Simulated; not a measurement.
# SeOs, a composed functional: a self-consistent calculation at fixed positions

Program: an electronic-structure code (development build), plane waves with its own PAW datasets. The cell is a known structure type with other elements put in, at an estimated volume. It was generated, and needn't be a real material.

## Input

Lengths are in Å, energies in eV and positions fractional. Keys for the starting density, mixing and convergence are left out.

```yaml
crystal:
  lattice:
    - [0.0, 2.642199, 2.642199]
    - [2.642199, 0.0, 2.642199]
    - [2.642199, 2.642199, 0.0]
  atoms:
    - { symbol: Se, position: [0.5, 0.5, 0.5], spin: 0.0 }
    - { symbol: Os, position: [0.0, 0.0, 0.0], spin: 2.0 }
kpoints:
  mp_grid: { grid: [6, 6, 6], shift: [0, 0, 0] }
magnetization:
  spin_polarized: true
scf:
  occupations: { method: gaussian, width: 0.0436 }
hamiltonian:
  pseudopotentials: { kind: paw }
  xc:
    exchange: pbe
    correlation: pbe
    exx: [{ coeff: 0.184, omega: 0.935 }, { coeff: 0.105 }]
basis:
  ecutwfc: 420
```

## Result

- Free energy: -16851.9195 eV per cell, -8425.9597 eV per atom (its zero depends on the PAW datasets)
- Energy extrapolated to zero smearing: -16851.9195 eV per cell
- Valence electrons: 32
- k-points at the start of the run: 16
- Spin: collinear
- Total spin moment of the cell: about 0.6 μB

Electrons near each atom are the smooth valence density's integral over a sphere (radii in Å: Se 1.40, Os 1.40). The spheres may overlap, only waves up to 11 Å⁻¹ are summed, and the values aren't ionic charges. The spin moments are the program's own, from other spheres that don't overlap.

| Atom | Electrons | Spin moment, μB |
|---|---|---|
| Se 1 | 15.25 | 0.01 |
| Os 2 | 14.68 | 0.53 |

Long-wave Fourier components of the smooth valence density, as its integral over the cell times exp(-iG·r), in electrons:

| h k l | d, Å | Re | Im |
|---|---|---|---|
| 0 1 0 | 3.051 | -1.67 | 0.00 |
| 1 0 0 | 3.051 | -1.67 | 0.00 |
| 1 1 1 | 3.051 | -1.67 | 0.00 |
| 0 0 1 | 3.051 | -1.67 | 0.00 |
| 0 1 1 | 2.642 | 17.7 | 0.00 |
| 1 0 1 | 2.642 | 17.7 | 0.00 |
| 1 1 0 | 2.642 | 17.7 | 0.00 |
| 1 -1 0 | 1.868 | 11.8 | 0.00 |
| 0 1 -1 | 1.868 | 11.8 | 0.00 |
| 1 0 -1 | 1.868 | 11.8 | 0.00 |
| 1 2 1 | 1.868 | 11.8 | 0.00 |
| 2 1 1 | 1.868 | 11.8 | 0.00 |
| 1 1 2 | 1.868 | 11.8 | 0.00 |
| 0 2 1 | 1.593 | -3.02 | 0.00 |

This state isn't known to be the ground state.
